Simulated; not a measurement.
# La2Sb2As2, r2SCAN: a self-consistent calculation at fixed positions

Program: an electronic-structure code (development build), plane waves with its own PAW datasets. The cell is a known structure type with other elements put in, then strained and with its atoms displaced. It was generated, and needn't be a real material.

## Input

Lengths are in Å, energies in eV and positions fractional. Keys for the starting density, mixing and convergence are left out.

```yaml
crystal:
  lattice:
    - [4.316773, -0.02946, 0.057555]
    - [-0.02946, 4.278583, -0.022378]
    - [0.117313, -0.045614, 9.009381]
  atoms:
    - { symbol: La, position: [0.030037, 0.481435, 0.317848] }
    - { symbol: La, position: [0.53859, 0.003832, 0.725076] }
    - { symbol: Sb, position: [0.939044, 0.936535, 0.980019] }
    - { symbol: Sb, position: [0.424942, 0.466354, 0.958576] }
    - { symbol: As, position: [0.025587, 0.537929, 0.672425] }
    - { symbol: As, position: [0.475913, 0.036853, 0.369266] }
kpoints:
  mp_grid: { grid: [4, 4, 2], shift: [0.5, 0.5, 0.5] }
magnetization:
  spin_polarized: false
scf:
  occupations: { method: fermi_dirac }
  lower_state_search: "off"
hamiltonian:
  pseudopotentials: { kind: paw }
  xc: r2scan
basis:
  ecutwfc: 500
```

## Result

- Free energy: -35261.5291 eV per cell, -5876.9215 eV per atom (its zero depends on the PAW datasets)
- Energy extrapolated to zero smearing: -35261.4680 eV per cell
- Valence electrons: 82
- k-points at the start of the run: 16
- Spin: not polarised

Electrons near each atom are the smooth valence density's integral over a sphere (radii in Å: La 1.40, Sb 1.40, As 1.40). The spheres may overlap, only waves up to 11 Å⁻¹ are summed, and the values aren't ionic charges.

| Atom | Electrons |
|---|---|
| La 1 | 8.17 |
| La 2 | 8.36 |
| Sb 3 | 13.16 |
| Sb 4 | 13.20 |
| As 5 | 14.08 |
| As 6 | 14.12 |

Long-wave Fourier components of the smooth valence density, as its integral over the cell times exp(-iG·r), in electrons:

| h k l | d, Å | Re | Im |
|---|---|---|---|
| 0 0 1 | 9.007 | 5.41 | 8.26 |
| 0 0 2 | 4.503 | 2.44 | 13.7 |
| 1 0 0 | 4.315 | 0.29 | -4.37 |
| 0 1 0 | 4.278 | -0.36 | 1.16 |
| 1 0 1 | 3.932 | 0.34 | 8.43 |
| 0 1 -1 | 3.879 | 3.51 | 11.8 |
| 1 0 -1 | 3.853 | 2.94 | -5.28 |
| 0 1 1 | 3.849 | -6.09 | -6.29 |
| 1 0 2 | 3.157 | -0.37 | -16.1 |
| 0 1 -2 | 3.117 | -0.88 | -10.6 |
| 0 1 2 | 3.086 | 8.88 | 12.6 |
| 1 0 -2 | 3.076 | -4.84 | 16.5 |
| 1 -1 0 | 3.059 | -9.68 | -0.34 |
| 1 1 0 | 3.018 | -13.9 | 18.1 |

This state isn't known to be the ground state.
